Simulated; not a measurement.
# O6V4, a composed functional: a self-consistent calculation at fixed positions

Program: an electronic-structure code (development build), plane waves with its own PAW datasets. The cell is strained, with displaced atoms. It was generated, and needn't be a real material.

## Input

Lengths are in Å, energies in eV and positions fractional. Keys for the starting density, mixing and convergence are left out.

```yaml
crystal:
  lattice:
    - [4.1966866, 2.46934531, 0.00630401]
    - [4.18589079, -2.45078394, -0.01078976]
    - [5.43302785, -0.00385542, -4.53338091]
  atoms:
    - { symbol: O, position: [0.20668618, 0.5201595, 0.22257963] }
    - { symbol: O, position: [0.50595343, 0.82584606, 0.22833128] }
    - { symbol: O, position: [0.81672465, 0.4819827, 0.74709458] }
    - { symbol: O, position: [0.47614287, 0.20144988, 0.75571189] }
    - { symbol: O, position: [0.19348066, 0.79249595, 0.74293106] }
    - { symbol: O, position: [0.84081201, 0.15964618, 0.24547169] }
    - { symbol: V, position: [0.80799897, 0.73570875, 0.95633812], spin: 2.0 }
    - { symbol: V, position: [0.2262631, 0.21871278, 0.54950504], spin: 2.0 }
    - { symbol: V, position: [0.22232804, 0.21399128, 0.06422893], spin: 2.0 }
    - { symbol: V, position: [0.74157069, 0.77575312, 0.46665432], spin: 2.0 }
kpoints:
  mp_grid: { grid: [5, 5, 4], shift: [0.5, 0.5, 0.5] }
magnetization:
  spin_polarized: true
scf:
  occupations: { method: fermi_dirac }
hamiltonian:
  pseudopotentials: { kind: paw }
  xc: { exchange: r2scan, correlation: pbesol }
basis:
  ecutwfc: 500
```

## Result

- Free energy: -15094.8618 eV per cell, -1509.4862 eV per atom (its zero depends on the PAW datasets)
- Energy extrapolated to zero smearing: -15094.8182 eV per cell
- Valence electrons: 88
- k-points at the start of the run: 50
- Spin: collinear
- Total spin moment of the cell: about 0.0 μB

Electrons near each atom are the smooth valence density's integral over a sphere (radii in Å: O 0.95, V 1.40). The spheres may overlap, only waves up to 11 Å⁻¹ are summed, and the values aren't ionic charges. The spin moments are the program's own, from other spheres that don't overlap.

| Atom | Electrons | Spin moment, μB |
|---|---|---|
| O 1 | 5.78 | 0.00 |
| O 2 | 5.92 | -0.01 |
| O 3 | 5.89 | 0.01 |
| O 4 | 5.83 | -0.01 |
| O 5 | 6.60 | 0.03 |
| O 6 | 6.77 | -0.03 |
| V 7 | 15.25 | -0.57 |
| V 8 | 14.40 | -0.65 |
| V 9 | 15.62 | 0.49 |
| V 10 | 15.21 | 0.68 |

Long-wave Fourier components of the smooth valence density, as its integral over the cell times exp(-iG·r), in electrons:

| h k l | d, Å | Re | Im |
|---|---|---|---|
| 0 0 1 | 4.530 | 1.17 | -0.09 |
| 1 1 1 | 4.042 | -0.24 | 1.32 |
| 0 1 1 | 4.030 | -2.50 | -2.54 |
| 1 0 1 | 4.030 | 2.47 | -0.43 |
| 1 0 0 | 3.642 | 3.70 | -1.63 |
| 0 1 0 | 3.612 | 2.42 | 0.63 |
| 1 1 2 | 3.513 | -37.9 | 0.37 |
| 1 1 0 | 2.683 | -26.9 | -2.05 |
| 0 1 2 | 2.636 | -10.6 | 0.96 |
| 1 0 2 | 2.624 | -12.3 | 2.26 |
| 1 -1 0 | 2.460 | 16.9 | -1.11 |
| 2 1 2 | 2.433 | -8.43 | -0.41 |
| 1 2 2 | 2.424 | -5.20 | -0.45 |
| 1 0 -1 | 2.314 | 2.84 | -1.16 |

This state isn't known to be the ground state.
